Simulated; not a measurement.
# Sn2TeNa6, PBE: a self-consistent calculation at fixed positions

Program: an electronic-structure code (development build), plane waves with its own PAW datasets. The cell is a known structure type with other elements put in, at an estimated volume. It was generated, and needn't be a real material.

## Input

Lengths are in Å, energies in eV and positions fractional. Keys for the starting density, mixing and convergence are left out.

```yaml
crystal:
  lattice:
    - [0.0, 5.708193, 0.0]
    - [5.254733, -2.854096, 0.0]
    - [1.363936, 0.0, -9.619597]
  atoms:
    - { symbol: Sn, position: [0.14474, 0.28948, 0.75097] }
    - { symbol: Sn, position: [0.85526, 0.71052, 0.24903] }
    - { symbol: Te, position: [0.0, 0.0, 0.0] }
    - { symbol: Na, position: [0.4703, 0.9406, 0.7247] }
    - { symbol: Na, position: [0.5297, 0.0594, 0.2753] }
    - { symbol: Na, position: [0.2926, 0.5852, 0.0705] }
    - { symbol: Na, position: [0.7074, 0.4148, 0.9295] }
    - { symbol: Na, position: [0.1736, 0.3472, 0.4092] }
    - { symbol: Na, position: [0.8264, 0.6528, 0.5908] }
kpoints:
  mp_grid: { grid: [4, 4, 2], shift: [0.0, 0.5, 0.0] }
magnetization:
  spin_polarized: false
scf:
  occupations: { method: fermi_dirac }
  lower_state_search: "off"
hamiltonian:
  pseudopotentials: { kind: paw }
  xc: pbe
basis:
  ecutwfc: 420
```

## Result

- Free energy: -27948.0578 eV per cell, -3105.3398 eV per atom (its zero depends on the PAW datasets)
- Energy extrapolated to zero smearing: -27947.9873 eV per cell
- Valence electrons: 98
- k-points at the start of the run: 12
- Spin: not polarised

Electrons near each atom are the smooth valence density's integral over a sphere (radii in Å: Sn 1.40, Te 1.40, Na 1.40). The spheres may overlap, only waves up to 11 Å⁻¹ are summed, and the values aren't ionic charges.

| Atom | Electrons |
|---|---|
| Sn 1 | 12.24 |
| Sn 2 | 12.24 |
| Te 3 | 14.23 |
| Na 4 | 8.22 |
| Na 5 | 8.22 |
| Na 6 | 8.23 |
| Na 7 | 8.23 |
| Na 8 | 8.21 |
| Na 9 | 8.21 |

Long-wave Fourier components of the smooth valence density, as its integral over the cell times exp(-iG·r), in electrons:

| h k l | d, Å | Re | Im |
|---|---|---|---|
| 0 0 1 | 9.620 | 13.5 | 0.00 |
| 0 1 0 | 5.203 | -0.48 | 0.00 |
| 1 0 0 | 5.005 | 14.6 | 0.00 |
| 1 -1 0 | 5.005 | 14.6 | 0.00 |
| 0 1 1 | 4.871 | 18.4 | 0.00 |
| 0 0 2 | 4.810 | -8.10 | 0.00 |
| 1 0 1 | 4.568 | 11.6 | 0.00 |
| 1 -1 -1 | 4.568 | 11.6 | 0.00 |
| 0 1 -1 | 4.329 | -6.32 | 0.00 |
| 1 0 -1 | 4.322 | -0.89 | 0.00 |
| 1 -1 1 | 4.322 | -0.89 | 0.00 |
| 0 1 2 | 3.808 | 10.2 | 0.00 |
| 1 0 2 | 3.591 | 13.2 | 0.00 |
| 1 -1 -2 | 3.591 | 13.2 | 0.00 |

This state isn't known to be the ground state.
